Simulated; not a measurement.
# As3Cl3Ga, PBE: a self-consistent calculation at fixed positions

Program: an electronic-structure code (development build), plane waves with its own PAW datasets. The cell is a known structure type with other elements put in, then strained and with its atoms displaced. It was generated, and needn't be a real material.

## Input

Lengths are in Å, energies in eV and positions fractional. Keys for the starting density, mixing and convergence are left out.

```yaml
crystal:
  lattice:
    - [5.637241, 0.107392, 0.043846]
    - [0.107392, 5.553012, 0.05763]
    - [0.043846, 0.05763, 5.514601]
  atoms:
    - { symbol: As, position: [0.511501, 0.508406, 0.02826] }
    - { symbol: As, position: [0.030421, 0.515823, 0.485768] }
    - { symbol: As, position: [0.510141, 0.987095, 0.493189] }
    - { symbol: Cl, position: [0.514234, 0.988635, 0.988335] }
    - { symbol: Cl, position: [0.002047, 0.486052, 0.992244] }
    - { symbol: Cl, position: [0.994804, 0.006016, 0.505039] }
    - { symbol: Ga, position: [0.495313, 0.491481, 0.49185] }
kpoints:
  mp_grid: { grid: [3, 3, 3], shift: [0.0, 0.5, 0.5] }
magnetization:
  spin_polarized: false
scf:
  occupations: { method: fermi_dirac }
  lower_state_search: "off"
hamiltonian:
  pseudopotentials: { kind: paw }
  xc: pbe
basis:
  ecutwfc: 420
```

## Result

- Free energy: -21589.7967 eV per cell, -3084.2567 eV per atom (its zero depends on the PAW datasets)
- Energy extrapolated to zero smearing: -21589.7270 eV per cell
- Valence electrons: 79
- k-points at the start of the run: 14
- Spin: not polarised

Electrons near each atom are the smooth valence density's integral over a sphere (radii in Å: As 1.40, Cl 1.28, Ga 1.40). The spheres may overlap, only waves up to 11 Å⁻¹ are summed, and the values aren't ionic charges.

| Atom | Electrons |
|---|---|
| As 1 | 13.62 |
| As 2 | 13.64 |
| As 3 | 13.57 |
| Cl 4 | 6.09 |
| Cl 5 | 6.09 |
| Cl 6 | 6.09 |
| Ga 7 | 11.90 |

Long-wave Fourier components of the smooth valence density, as its integral over the cell times exp(-iG·r), in electrons:

| h k l | d, Å | Re | Im |
|---|---|---|---|
| 1 0 0 | 5.634 | -18.8 | -0.42 |
| 0 1 0 | 5.549 | -18.6 | 2.09 |
| 0 0 1 | 5.513 | -18.8 | -3.70 |
| 1 1 0 | 4.031 | -5.55 | 2.24 |
| 1 0 1 | 3.970 | -5.47 | 4.87 |
| 0 1 1 | 3.951 | -5.39 | 2.52 |
| 1 0 -1 | 3.911 | -5.27 | 0.68 |
| 1 -1 0 | 3.880 | -5.48 | 3.75 |
| 0 1 -1 | 3.872 | -5.73 | -4.14 |
| 1 1 1 | 3.295 | 9.77 | -6.43 |
| 1 1 -1 | 3.215 | 9.66 | -3.71 |
| 1 -1 -1 | 3.179 | 10.1 | -0.43 |
| 1 -1 1 | 3.167 | 10.2 | -2.99 |
| 2 0 0 | 2.817 | 46.0 | -6.01 |

This state isn't known to be the ground state.
